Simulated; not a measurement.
# Y2Li2F8, PBE: a self-consistent calculation at fixed positions

Program: an electronic-structure code (development build), plane waves with its own PAW datasets. The cell is disordered. It was generated, and needn't be a real material.

## Input

Lengths are in Å, energies in eV and positions fractional. Keys for the starting density, mixing and convergence are left out.

```yaml
crystal:
  lattice:
    - [6.065172, -0.41685, -0.327892]
    - [0.168845, 4.851924, -0.022121]
    - [0.286375, 0.894154, 5.491972]
  atoms:
    - { symbol: "Y", position: [0.117941, 0.178618, 0.540036] }
    - { symbol: "Y", position: [0.136825, 0.750345, 0.091037] }
    - { symbol: Li, position: [0.637263, 0.841574, 0.183762] }
    - { symbol: Li, position: [0.471526, 0.367712, 0.894098] }
    - { symbol: F, position: [0.77574, 0.441115, 0.094309] }
    - { symbol: F, position: [0.46452, 0.511941, 0.43802] }
    - { symbol: F, position: [0.772657, 0.469568, 0.400864] }
    - { symbol: F, position: [0.57861, 0.258052, 0.278897] }
    - { symbol: F, position: [0.48697, 0.835574, 0.814334] }
    - { symbol: F, position: [0.94335, 0.669028, 0.563122] }
    - { symbol: F, position: [0.817574, 0.053198, 0.870722] }
    - { symbol: F, position: [0.439301, 0.84081, 0.509788] }
kpoints:
  mp_grid: { grid: [3, 4, 3], shift: [0.0, 0.5, 0.5] }
magnetization:
  spin_polarized: false
scf:
  occupations: { method: fermi_dirac, width: 0.0967 }
  lower_state_search: "off"
hamiltonian:
  pseudopotentials: { kind: paw }
  xc: pbe
basis:
  ecutwfc: 420
```

## Result

- Free energy: -14564.8565 eV per cell, -1213.7380 eV per atom (its zero depends on the PAW datasets)
- Energy extrapolated to zero smearing: -14564.7229 eV per cell
- Valence electrons: 84
- k-points at the start of the run: 18
- Spin: not polarised

Electrons near each atom are the smooth valence density's integral over a sphere (radii in Å: Y 1.40, Li 1.40, F 0.96). The spheres may overlap, only waves up to 11 Å⁻¹ are summed, and the values aren't ionic charges.

| Atom | Electrons |
|---|---|
| Y 1 | 8.62 |
| Y 2 | 8.64 |
| Li 3 | 2.83 |
| Li 4 | 2.56 |
| F 5 | 6.70 |
| F 6 | 6.66 |
| F 7 | 6.70 |
| F 8 | 6.68 |
| F 9 | 6.66 |
| F 10 | 6.63 |
| F 11 | 6.63 |
| F 12 | 6.68 |

Long-wave Fourier components of the smooth valence density, as the integral over the cell of the density times exp(-iG·r), in electrons:

| h k l | d, Å | Re | Im |
|---|---|---|---|
| 1 0 0 | 6.085 | -6.16 | 9.33 |
| 0 0 1 | 5.502 | -10.6 | -5.66 |
| 0 1 0 | 4.792 | -6.06 | 5.81 |
| 1 0 -1 | 4.097 | -1.71 | 1.89 |
| 1 0 1 | 4.065 | 7.89 | 8.83 |
| 0 1 1 | 3.933 | 1.08 | 15.4 |
| 1 -1 0 | 3.824 | -7.34 | -7.08 |
| 1 1 0 | 3.708 | 8.15 | -9.47 |
| 0 1 -1 | 3.361 | 12.7 | -13.0 |
| 1 -1 -1 | 3.352 | 8.68 | -1.97 |
| 1 1 1 | 3.256 | 8.39 | 3.43 |
| 2 0 0 | 3.042 | 8.42 | 1.84 |
| 1 -1 1 | 2.964 | -23.2 | 5.69 |
| 1 1 -1 | 2.920 | 5.17 | 16.2 |

This state isn't known to be the ground state.
